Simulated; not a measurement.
# Ti2F6, r2SCAN: a self-consistent calculation at fixed positions

Program: an electronic-structure code (development build), plane waves with its own PAW datasets. The cell is a known structure type with other elements put in, at an estimated volume. It was generated, and needn't be a real material.

## Input

Lengths are in Å, energies in eV and positions fractional. Keys for the starting density, mixing and convergence are left out.

```yaml
crystal:
  lattice:
    - [3.89927455, 0.0, 0.0]
    - [0.0, 3.89927455, 0.0]
    - [0.0, 0.0, 7.7985491]
  atoms:
    - { symbol: Ti, position: [0.0, 0.0, 0.0], spin: 1.0 }
    - { symbol: Ti, position: [0.0, 0.0, 0.5], spin: 1.0 }
    - { symbol: F, position: [0.5, 0.0, 0.0] }
    - { symbol: F, position: [0.5, 0.0, 0.5] }
    - { symbol: F, position: [0.0, 0.5, 0.0] }
    - { symbol: F, position: [0.0, 0.5, 0.5] }
    - { symbol: F, position: [0.0, 0.0, 0.25] }
    - { symbol: F, position: [0.0, 0.0, 0.75] }
kpoints:
  mp_grid: { grid: [5, 5, 3], shift: [0.0, 0.0, 0.0] }
magnetization:
  spin_polarized: true
scf:
  occupations: { method: fermi_dirac, width: 0.0182 }
hamiltonian:
  pseudopotentials: { kind: paw }
  xc: r2scan
basis:
  ecutwfc: 500
```

## Result

- Free energy: -9879.0120 eV per cell, -1234.8765 eV per atom (its zero depends on the PAW datasets)
- Energy extrapolated to zero smearing: -9879.0112 eV per cell
- Valence electrons: 66
- k-points at the start of the run: 38 (the crystal's symmetry wasn't imposed)
- Spin: collinear
- Total spin moment of the cell: about 2.0 μB

Electrons near each atom are the smooth valence density's integral over a sphere (radii in Å: Ti 1.40, F 0.96). The spheres may overlap, only waves up to 11 Å⁻¹ are summed, and the values aren't ionic charges. The spin moments are the program's own, from other spheres that don't overlap.

| Atom | Electrons | Spin moment, μB |
|---|---|---|
| Ti 1 | 11.66 | 0.72 |
| Ti 2 | 11.66 | 0.72 |
| F 3 | 6.79 | -0.01 |
| F 4 | 6.79 | -0.01 |
| F 5 | 6.79 | -0.01 |
| F 6 | 6.79 | -0.01 |
| F 7 | 6.79 | -0.01 |
| F 8 | 6.79 | -0.01 |

Long-wave Fourier components of the smooth valence density, as its integral over the cell times exp(-iG·r), in electrons:

| h k l | d, Å | Re | Im |
|---|---|---|---|
| 0 0 2 | 3.899 | 29.1 | 0.00 |
| 0 1 0 | 3.899 | 29.0 | 0.00 |
| 1 0 0 | 3.899 | 29.0 | 0.00 |
| 0 1 2 | 2.757 | 2.93 | 0.00 |
| 0 1 -2 | 2.757 | 2.93 | 0.00 |
| 1 0 2 | 2.757 | 2.93 | 0.00 |
| 1 0 -2 | 2.757 | 2.93 | 0.00 |
| 1 1 0 | 2.757 | 2.92 | 0.00 |
| 1 -1 0 | 2.757 | 2.92 | 0.00 |
| 1 1 1 | 2.599 | 0.06 | 0.00 |
| 1 1 -1 | 2.599 | 0.06 | 0.00 |
| 1 -1 1 | 2.599 | -0.06 | 0.00 |
| 1 -1 -1 | 2.599 | -0.06 | 0.00 |
| 1 1 2 | 2.251 | -15.9 | 0.00 |

This state isn't known to be the ground state.
